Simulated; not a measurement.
# Bi2Na6, a composed functional: a self-consistent calculation at fixed positions

Program: an electronic-structure code (development build), plane waves with its own PAW datasets. The cell is a slab in vacuum. It was generated, and needn't be a real material.

## Input

Lengths are in Å, energies in eV and positions fractional. Keys for the starting density, mixing and convergence are left out.

```yaml
crystal:
  lattice:
    - [10.26139, 0.0, 0.0]
    - [0.126015, -5.257849, 0.0]
    - [0.0, 0.0, 20.63954952]
  atoms:
    - { symbol: Bi, position: [0.267381, 0.377786, 0.49958172] }
    - { symbol: Bi, position: [0.741725, 0.854848, 0.55309132] }
    - { symbol: Na, position: [0.263062, 0.913554, 0.4278475] }
    - { symbol: Na, position: [0.741543, 0.881265, 0.41183069] }
    - { symbol: Na, position: [0.57656, 0.37238, 0.48882001] }
    - { symbol: Na, position: [0.114215, 0.954027, 0.58816931] }
    - { symbol: Na, position: [0.923571, 0.388266, 0.48624277] }
    - { symbol: Na, position: [0.392793, 0.875871, 0.56675368] }
kpoints:
  mp_grid: { grid: [2, 4, 1], shift: [0.0, 0.0, 0.0] }
magnetization:
  spin_polarized: false
scf:
  occupations: { method: fermi_dirac, width: 0.0804 }
  lower_state_search: "off"
hamiltonian:
  pseudopotentials: { kind: paw }
  xc:
    exchange: { pbe: { weight: 1.0, kappa: 1.138, mu: 0.1285 } }
    correlation: lyp
efield:
  axis: 3
  dipole_correction: true
  amplitude: 0.168
basis:
  ecutwfc: 420
```

## Result

- Free energy: -33303.3989 eV per cell, -4162.9249 eV per atom (its zero depends on the PAW datasets)
- Energy extrapolated to zero smearing: -33303.3721 eV per cell
- Valence electrons: 84
- k-points at the start of the run: 6
- Spin: not polarised

Electrons near each atom are the smooth valence density's integral over a sphere (radii in Å: Bi 1.40, Na 1.40). The spheres may overlap, only waves up to 11 Å⁻¹ are summed, and the values aren't ionic charges.

| Atom | Electrons |
|---|---|
| Bi 1 | 12.93 |
| Bi 2 | 12.82 |
| Na 3 | 8.27 |
| Na 4 | 8.28 |
| Na 5 | 8.25 |
| Na 6 | 8.17 |
| Na 7 | 8.20 |
| Na 8 | 8.24 |

Long-wave Fourier components of the smooth valence density, as its integral over the cell times exp(-iG·r), in electrons:

| h k l | d, Å | Re | Im |
|---|---|---|---|
| 0 0 1 | 20.640 | -77.9 | 3.12 |
| 0 0 2 | 10.320 | 61.5 | -5.63 |
| 1 0 0 | 10.258 | -3.74 | -2.94 |
| 1 0 1 | 9.186 | 5.60 | 3.70 |
| 1 0 -1 | 9.186 | 2.18 | 2.07 |
| 1 0 2 | 7.275 | -6.52 | -3.63 |
| 1 0 -2 | 7.275 | -1.86 | -1.61 |
| 0 0 3 | 6.880 | -39.6 | 6.93 |
| 1 0 3 | 5.714 | 5.61 | 2.27 |
| 1 0 -3 | 5.714 | 3.04 | 1.76 |
| 0 1 0 | 5.258 | 12.5 | 7.33 |
| 0 0 4 | 5.160 | 18.0 | -6.79 |
| 2 0 0 | 5.129 | -27.3 | 1.71 |
| 0 1 1 | 5.095 | -11.8 | -1.36 |

This state isn't known to be the ground state.
